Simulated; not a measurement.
# PdTb2Si4Al6, PBE: a self-consistent calculation at fixed positions

Program: an electronic-structure code (development build), plane waves with its own PAW datasets. The cell is a known structure type with other elements put in, then strained and with its atoms displaced. It was generated, and needn't be a real material.

## Input

Lengths are in Å, energies in eV and positions fractional. Keys for the starting density, mixing and convergence are left out.

```yaml
crystal:
  lattice:
    - [2.061985, 3.661427, -0.086609]
    - [-2.109695, 3.688973, -0.05151]
    - [-0.12519, -2.770693, 17.291546]
  atoms:
    - { symbol: Pd, position: [0.023351, 0.987063, 0.995436] }
    - { symbol: Tb, position: [0.435974, 0.417631, 0.299988] }
    - { symbol: Tb, position: [0.534139, 0.622143, 0.698682] }
    - { symbol: Si, position: [0.121326, 0.148297, 0.404628] }
    - { symbol: Si, position: [0.884361, 0.821243, 0.594957] }
    - { symbol: Al, position: [0.657681, 0.720935, 0.048959] }
    - { symbol: Al, position: [0.288219, 0.344973, 0.955721] }
    - { symbol: Al, position: [0.808153, 0.836553, 0.441968] }
    - { symbol: Al, position: [0.196106, 0.180468, 0.557607] }
    - { symbol: Si, position: [0.722835, 0.725387, 0.192394] }
    - { symbol: Si, position: [0.293905, 0.261175, 0.797598] }
    - { symbol: Al, position: [0.082739, 0.040827, 0.156193] }
    - { symbol: Al, position: [0.959511, 0.918183, 0.839748] }
kpoints:
  mp_grid: { grid: [5, 5, 1], shift: [0.5, 0.0, 0.5] }
magnetization:
  spin_polarized: false
scf:
  occupations: { method: fermi_dirac }
  lower_state_search: "off"
hamiltonian:
  pseudopotentials: { kind: paw }
  xc: pbe
basis:
  ecutwfc: 420
```

## Result

- Free energy: -32623.5128 eV per cell, -2509.5010 eV per atom (its zero depends on the PAW datasets)
- Energy extrapolated to zero smearing: -32622.6366 eV per cell
- Valence electrons: 90
- k-points at the start of the run: 13
- Spin: not polarised

Electrons near each atom are the smooth valence density's integral over a sphere (radii in Å: Pd 1.40, Tb 1.40, Si 1.40, Al 1.40). The spheres may overlap, only waves up to 11 Å⁻¹ are summed, and the values aren't ionic charges.

| Atom | Electrons |
|---|---|
| Pd 1 | 17.60 |
| Tb 2 | 16.87 |
| Tb 3 | 16.92 |
| Si 4 | 3.46 |
| Si 5 | 3.48 |
| Al 6 | 2.23 |
| Al 7 | 2.18 |
| Al 8 | 2.11 |
| Al 9 | 2.14 |
| Si 10 | 3.51 |
| Si 11 | 3.44 |
| Al 12 | 2.14 |
| Al 13 | 2.11 |

Long-wave Fourier components of the smooth valence density, as its integral over the cell times exp(-iG·r), in electrons:

| h k l | d, Å | Re | Im |
|---|---|---|---|
| 0 0 1 | 17.235 | 5.45 | 0.49 |
| 0 0 2 | 8.617 | -8.48 | 0.24 |
| 0 0 3 | 5.745 | 35.6 | 0.98 |
| 0 0 4 | 4.309 | 20.3 | 1.78 |
| 1 1 -1 | 3.674 | -7.88 | -0.24 |
| 0 1 0 | 3.638 | -4.46 | 4.31 |
| 1 1 0 | 3.618 | 23.4 | -1.28 |
| 0 1 -1 | 3.615 | 30.5 | -1.60 |
| 1 0 0 | 3.589 | -8.58 | -4.68 |
| 1 0 -1 | 3.588 | 23.2 | -1.05 |
| 1 1 -2 | 3.568 | 13.7 | -2.17 |
| 0 1 1 | 3.508 | 4.61 | 2.50 |
| 0 0 5 | 3.447 | -5.80 | 1.85 |
| 0 1 -2 | 3.445 | 16.7 | -0.64 |

This state isn't known to be the ground state.
